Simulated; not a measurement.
# Se4Mo2, r2SCAN: a self-consistent calculation at fixed positions

Program: an electronic-structure code (development build), plane waves with its own PAW datasets. The cell is strained, with displaced atoms. It was generated, and needn't be a real material.

## Input

Lengths are in Å, energies in eV and positions fractional. Keys for the starting density, mixing and convergence are left out.

```yaml
crystal:
  lattice:
    - [1.584593, 2.794, 0.01167]
    - [-1.617131, 2.812785, 0.014029]
    - [-0.009254, 0.058213, 12.668067]
  atoms:
    - { symbol: Se, position: [0.357244, 0.318568, 0.634752] }
    - { symbol: Se, position: [0.700439, 0.735534, 0.126906] }
    - { symbol: Se, position: [0.28565, 0.360047, 0.881615] }
    - { symbol: Se, position: [0.646475, 0.645972, 0.381299] }
    - { symbol: Mo, position: [0.294496, 0.367991, 0.239666] }
    - { symbol: Mo, position: [0.614239, 0.690068, 0.752042] }
kpoints:
  mp_grid: { grid: [6, 6, 2], shift: [0.5, 0.5, 0.5] }
magnetization:
  spin_polarized: false
scf:
  occupations: { method: fermi_dirac }
  lower_state_search: "off"
hamiltonian:
  pseudopotentials: { kind: paw }
  xc: r2scan
basis:
  ecutwfc: 500
```

## Result

- Free energy: -31849.9148 eV per cell, -5308.3191 eV per atom (its zero depends on the PAW datasets)
- Energy extrapolated to zero smearing: -31849.9108 eV per cell
- Valence electrons: 92
- k-points at the start of the run: 36
- Spin: not polarised

Electrons near each atom are the smooth valence density's integral over a sphere (radii in Å: Se 1.40, Mo 1.40). The spheres may overlap, only waves up to 11 Å⁻¹ are summed, and the values aren't ionic charges.

| Atom | Electrons |
|---|---|
| Se 1 | 15.56 |
| Se 2 | 15.70 |
| Se 3 | 15.30 |
| Se 4 | 15.15 |
| Mo 5 | 13.19 |
| Mo 6 | 13.16 |

Long-wave Fourier components of the smooth valence density, as the integral over the cell of the density times exp(-iG·r), in electrons:

| h k l | d, Å | Re | Im |
|---|---|---|---|
| 0 0 1 | 12.668 | 1.63 | 0.53 |
| 0 0 2 | 6.334 | -23.7 | -1.23 |
| 0 0 3 | 4.223 | -1.09 | -1.63 |
| 0 0 4 | 3.167 | -28.3 | 8.55 |
| 1 1 0 | 2.803 | -29.6 | 2.81 |
| 0 1 0 | 2.794 | -25.8 | 2.53 |
| 1 0 0 | 2.766 | -25.5 | -2.25 |
| 1 1 1 | 2.742 | -15.8 | 6.87 |
| 0 1 1 | 2.732 | 15.1 | 0.69 |
| 1 1 -1 | 2.732 | 2.98 | 2.43 |
| 0 1 -1 | 2.725 | -11.9 | 1.90 |
| 1 0 1 | 2.704 | 18.6 | -4.75 |
| 1 0 -1 | 2.701 | -9.26 | 1.63 |
| 1 1 2 | 2.572 | 12.9 | 4.83 |

This state isn't known to be the ground state.
